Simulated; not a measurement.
# Hg3Th, PBEsol with spin-orbit coupling: a self-consistent calculation at fixed positions

Program: an electronic-structure code (development build), plane waves with its own PAW datasets. The cell is a known structure type with other elements put in, at an estimated volume. It was generated, and needn't be a real material.

## Input

Lengths are in Å, energies in eV and positions fractional. Keys for the starting density, mixing and convergence are left out.

```yaml
crystal:
  lattice:
    - [4.693443, 0.0, 0.0]
    - [0.0, 4.693443, 0.0]
    - [0.0, 0.0, 4.693443]
  atoms:
    - { symbol: Hg, position: [0.0, 0.5, 0.5] }
    - { symbol: Hg, position: [0.5, 0.0, 0.5] }
    - { symbol: Hg, position: [0.5, 0.5, 0.0] }
    - { symbol: Th, position: [0.0, 0.0, 0.0] }
kpoints:
  mp_grid: { grid: [4, 4, 4], shift: [0.0, 0.0, 0.0] }
magnetization:
  noncollinear: true
  spin_orbit: true
scf:
  occupations: { method: methfessel_paxton, width: 0.0451 }
hamiltonian:
  pseudopotentials: { kind: paw_fr }
  xc: pbesol
basis:
  ecutwfc: 420
```

## Result

- Free energy: -54252.2672 eV per cell, -13563.0668 eV per atom (its zero depends on the PAW datasets)
- Energy extrapolated to zero smearing: -54252.2665 eV per cell
- Valence electrons: 72
- k-points at the start of the run: 10
- Spin: spinor wavefunctions, with every site's spin moment under 0.01 μB

Electrons near each atom are the smooth valence density's integral over a sphere (radii in Å: Hg 1.40, Th 1.40). The spheres may overlap, only waves up to 11 Å⁻¹ are summed, and the values aren't ionic charges.

| Atom | Electrons |
|---|---|
| Hg 1 | 18.60 |
| Hg 2 | 18.60 |
| Hg 3 | 18.60 |
| Th 4 | 8.40 |

Long-wave Fourier components of the smooth valence density, as the integral over the cell of the density times exp(-iG·r), in electrons:

| h k l | d, Å | Re | Im |
|---|---|---|---|
| 0 0 1 | 4.693 | -9.11 | 0.00 |
| 0 1 0 | 4.693 | -9.11 | 0.00 |
| 1 0 0 | 4.693 | -9.11 | 0.00 |
| 0 1 1 | 3.319 | -9.03 | 0.00 |
| 0 1 -1 | 3.319 | -9.03 | 0.00 |
| 1 0 1 | 3.319 | -9.03 | 0.00 |
| 1 0 -1 | 3.319 | -9.03 | 0.00 |
| 1 1 0 | 3.319 | -9.03 | 0.00 |
| 1 -1 0 | 3.319 | -9.03 | 0.00 |
| 1 1 1 | 2.710 | 37.0 | 0.00 |
| 1 1 -1 | 2.710 | 37.0 | 0.00 |
| 1 -1 1 | 2.710 | 37.0 | 0.00 |
| 1 -1 -1 | 2.710 | 37.0 | 0.00 |
| 0 0 2 | 2.347 | 31.0 | 0.00 |

This state isn't known to be the ground state.
